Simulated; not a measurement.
# Sc2Si2N2, BLYP: a self-consistent calculation at fixed positions

Program: an electronic-structure code (development build), plane waves with its own PAW datasets. The cell is a known structure type with other elements put in, at an estimated volume. It was generated, and needn't be a real material.

## Input

Lengths are in Å, energies in eV and positions fractional. Keys for the starting density, mixing and convergence are left out.

```yaml
crystal:
  lattice:
    - [0.0, 3.726347, 0.0]
    - [3.726347, 0.0, 0.0]
    - [1.863174, 1.863174, -6.813392]
  atoms:
    - { symbol: Sc, position: [0.5, 0.0, 0.0] }
    - { symbol: Sc, position: [0.0, 0.5, 0.0] }
    - { symbol: Si, position: [0.12, 0.12, 0.76] }
    - { symbol: Si, position: [0.88, 0.88, 0.24] }
    - { symbol: "N", position: [0.3249, 0.3249, 0.3502] }
    - { symbol: "N", position: [0.6751, 0.6751, 0.6498] }
kpoints:
  mp_grid: { grid: [5, 5, 3], shift: [0.0, 0.0, 0.5] }
magnetization:
  spin_polarized: false
scf:
  occupations: { method: fermi_dirac }
  lower_state_search: "off"
hamiltonian:
  pseudopotentials: { kind: paw }
  xc: blyp
basis:
  ecutwfc: 420
```

## Result

- Free energy: -6323.2024 eV per cell, -1053.8671 eV per atom (its zero depends on the PAW datasets)
- Energy extrapolated to zero smearing: -6323.1424 eV per cell
- Valence electrons: 40
- k-points at the start of the run: 24
- Spin: not polarised

Electrons near each atom are the smooth valence density's integral over a sphere (radii in Å: Sc 1.40, Si 1.40, N 1.02). The spheres may overlap, only waves up to 11 Å⁻¹ are summed, and the values aren't ionic charges.

| Atom | Electrons |
|---|---|
| Sc 1 | 10.30 |
| Sc 2 | 10.30 |
| Si 3 | 3.23 |
| Si 4 | 3.23 |
| N 5 | 4.27 |
| N 6 | 4.27 |

Long-wave Fourier components of the smooth valence density, as its integral over the cell times exp(-iG·r), in electrons:

| h k l | d, Å | Re | Im |
|---|---|---|---|
| 0 0 1 | 6.813 | 14.3 | 0.00 |
| 0 1 1 | 3.594 | -0.99 | 0.00 |
| 1 0 1 | 3.594 | -0.99 | 0.00 |
| 0 1 0 | 3.594 | -0.99 | 0.00 |
| 1 0 0 | 3.594 | -0.99 | 0.00 |
| 0 0 2 | 3.407 | 9.30 | 0.00 |
| 0 1 -1 | 2.881 | 5.47 | 0.00 |
| 1 0 -1 | 2.881 | 5.47 | 0.00 |
| 0 1 2 | 2.881 | 5.47 | 0.00 |
| 1 0 2 | 2.881 | 5.47 | 0.00 |
| 1 1 1 | 2.635 | -4.33 | 0.00 |
| 1 -1 0 | 2.635 | -4.32 | 0.00 |
| 1 1 0 | 2.458 | -13.5 | 0.00 |
| 1 1 2 | 2.458 | -13.5 | 0.00 |

This state isn't known to be the ground state.
